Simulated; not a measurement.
# TlF4Al, HSE06: a self-consistent calculation at fixed positions

Program: an electronic-structure code (development build), plane waves with its own PAW datasets. The cell is a crystal's, with a point defect. It was generated, and needn't be a real material.

## Input

Lengths are in Å, energies in eV and positions fractional. Keys for the starting density, mixing and convergence are left out.

```yaml
crystal:
  lattice:
    - [3.676456, 0.025932, -0.002932]
    - [0.025932, 3.703705, -0.03061]
    - [-0.005154, -0.053799, 6.483407]
  atoms:
    - { symbol: Tl, position: [0.511036, 0.494115, 0.527602] }
    - { symbol: F, position: [0.966329, 0.974943, 0.989444] }
    - { symbol: F, position: [0.527075, 0.019049, 0.004331] }
    - { symbol: F, position: [0.011383, 0.5016, 0.014553] }
    - { symbol: Al, position: [0.953554, 0.987847, 0.264095] }
    - { symbol: F, position: [0.015086, 0.020824, 0.724579] }
kpoints:
  mp_grid: { grid: [3, 3, 2], shift: [0, 0, 0] }
magnetization:
  spin_polarized: false
scf:
  occupations: { method: gaussian, width: 0.0172 }
hamiltonian:
  pseudopotentials: { kind: paw }
  xc: hse06
basis:
  ecutwfc: 420
```

## Result

The hybrid ran on the mesh above. Its free energy and density were then corrected to a 5×5×3 mesh, by adding the change that a PBE run showed between the two meshes.

- Free energy: -15206.0635 eV per cell, -2534.3439 eV per atom (its zero depends on the PAW datasets)
- Valence electrons: 44
- k-points at the start of the run: 10
- Spin: not polarised

Electrons near each atom are the smooth valence density's integral over a sphere (radii in Å: Tl 1.40, F 0.96, Al 1.40). The spheres may overlap, only waves up to 11 Å⁻¹ are summed, and the values aren't ionic charges.

| Atom | Electrons |
|---|---|
| Tl 1 | 11.11 |
| F 2 | 6.73 |
| F 3 | 6.63 |
| F 4 | 6.60 |
| Al 5 | 2.21 |
| F 6 | 6.67 |

Long-wave Fourier components of the smooth valence density, as its integral over the cell times exp(-iG·r), in electrons:

| h k l | d, Å | Re | Im |
|---|---|---|---|
| 0 0 1 | 6.483 | 7.85 | 6.30 |
| 0 1 0 | 3.703 | 4.21 | -0.79 |
| 1 0 0 | 3.676 | 4.31 | 1.99 |
| 0 0 2 | 3.241 | 17.9 | -4.74 |
| 0 1 -1 | 3.239 | 10.8 | -3.95 |
| 1 0 -1 | 3.200 | 11.0 | -2.70 |
| 1 0 1 | 3.196 | 12.1 | 5.10 |
| 0 1 1 | 3.193 | 12.2 | 5.19 |
| 1 1 0 | 2.627 | 5.85 | 2.32 |
| 1 -1 0 | 2.591 | 5.95 | 0.41 |
| 0 1 -2 | 2.459 | -4.82 | -0.80 |
| 1 1 -1 | 2.446 | -12.2 | -2.51 |
| 1 0 -2 | 2.433 | -5.02 | 2.03 |
| 1 0 2 | 2.430 | -5.39 | 2.34 |

This state isn't known to be the ground state.
